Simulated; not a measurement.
# La6I6Ru2, a composed functional: a self-consistent calculation at fixed positions

Program: an electronic-structure code (development build), plane waves with its own PAW datasets. The cell matches entry 4319190 of the Crystallography Open Database, at 1.000 times its volume per atom.

## Input

Lengths are in Å, energies in eV and positions fractional. Keys for the starting density, mixing and convergence are left out.

```yaml
crystal:
  lattice:
    - [9.343, 0.0, 0.0]
    - [0.0, 4.3469, 0.0]
    - [-0.74545, 0.0, 12.47375]
  atoms:
    - { symbol: La, position: [0.09766, 0.25, 0.89152] }
    - { symbol: La, position: [0.90234, 0.75, 0.10848] }
    - { symbol: La, position: [0.12057, 0.25, 0.33723] }
    - { symbol: La, position: [0.87943, 0.75, 0.66277] }
    - { symbol: La, position: [0.31863, 0.75, 0.12271] }
    - { symbol: La, position: [0.68137, 0.25, 0.87729] }
    - { symbol: I, position: [0.39138, 0.75, 0.86265] }
    - { symbol: I, position: [0.60862, 0.25, 0.13735] }
    - { symbol: I, position: [0.3774, 0.75, 0.38335] }
    - { symbol: I, position: [0.6226, 0.25, 0.61665] }
    - { symbol: I, position: [0.1377, 0.25, 0.61825] }
    - { symbol: I, position: [0.8623, 0.75, 0.38175] }
    - { symbol: Ru, position: [0.1144, 0.25, 0.12623] }
    - { symbol: Ru, position: [0.8856, 0.75, 0.87377] }
kpoints:
  mp_grid: { grid: [2, 4, 2], shift: [0.0, 0.5, 0.0] }
magnetization:
  spin_polarized: false
scf:
  occupations: { method: fermi_dirac, width: 0.0884 }
  lower_state_search: "off"
hamiltonian:
  pseudopotentials: { kind: paw }
  xc: { exchange: r2scan, correlation: pbesol }
basis:
  ecutwfc: 500
```

## Result

- Free energy: -94691.1438 eV per cell, -6763.6531 eV per atom (its zero depends on the PAW datasets)
- Energy extrapolated to zero smearing: -94691.1061 eV per cell
- Valence electrons: 200
- k-points at the start of the run: 8
- Spin: not polarised

Electrons near each atom are the smooth valence density's integral over a sphere (radii in Å: La 1.40, I 1.40, Ru 1.40). The spheres may overlap, only waves up to 11 Å⁻¹ are summed, and the values aren't ionic charges.

| Atom | Electrons |
|---|---|
| La 1 | 8.26 |
| La 2 | 8.26 |
| La 3 | 8.28 |
| La 4 | 8.28 |
| La 5 | 8.23 |
| La 6 | 8.23 |
| I 7 | 15.16 |
| I 8 | 15.16 |
| I 9 | 15.15 |
| I 10 | 15.15 |
| I 11 | 15.15 |
| I 12 | 15.15 |
| Ru 13 | 15.38 |
| Ru 14 | 15.38 |

Long-wave Fourier components of the smooth valence density, as its integral over the cell times exp(-iG·r), in electrons:

| h k l | d, Å | Re | Im |
|---|---|---|---|
| 0 0 1 | 12.474 | 14.6 | 0.00 |
| 1 0 0 | 9.326 | 17.8 | 0.00 |
| 1 0 -1 | 7.693 | 14.5 | 0.00 |
| 1 0 1 | 7.264 | -11.7 | 0.00 |
| 0 0 2 | 6.237 | -3.14 | 0.00 |
| 1 0 -2 | 5.333 | -1.66 | 0.00 |
| 1 0 2 | 5.047 | 1.21 | 0.00 |
| 2 0 0 | 4.663 | 1.94 | 0.00 |
| 2 0 -1 | 4.456 | 4.32 | 0.00 |
| 2 0 1 | 4.285 | 6.11 | 0.00 |
| 0 0 3 | 4.158 | -10.8 | 0.00 |
| 0 1 1 | 4.105 | 2.88 | 0.00 |
| 0 1 -1 | 4.105 | -2.88 | 0.00 |
| 1 1 0 | 3.940 | -5.92 | 0.00 |

This state isn't known to be the ground state.
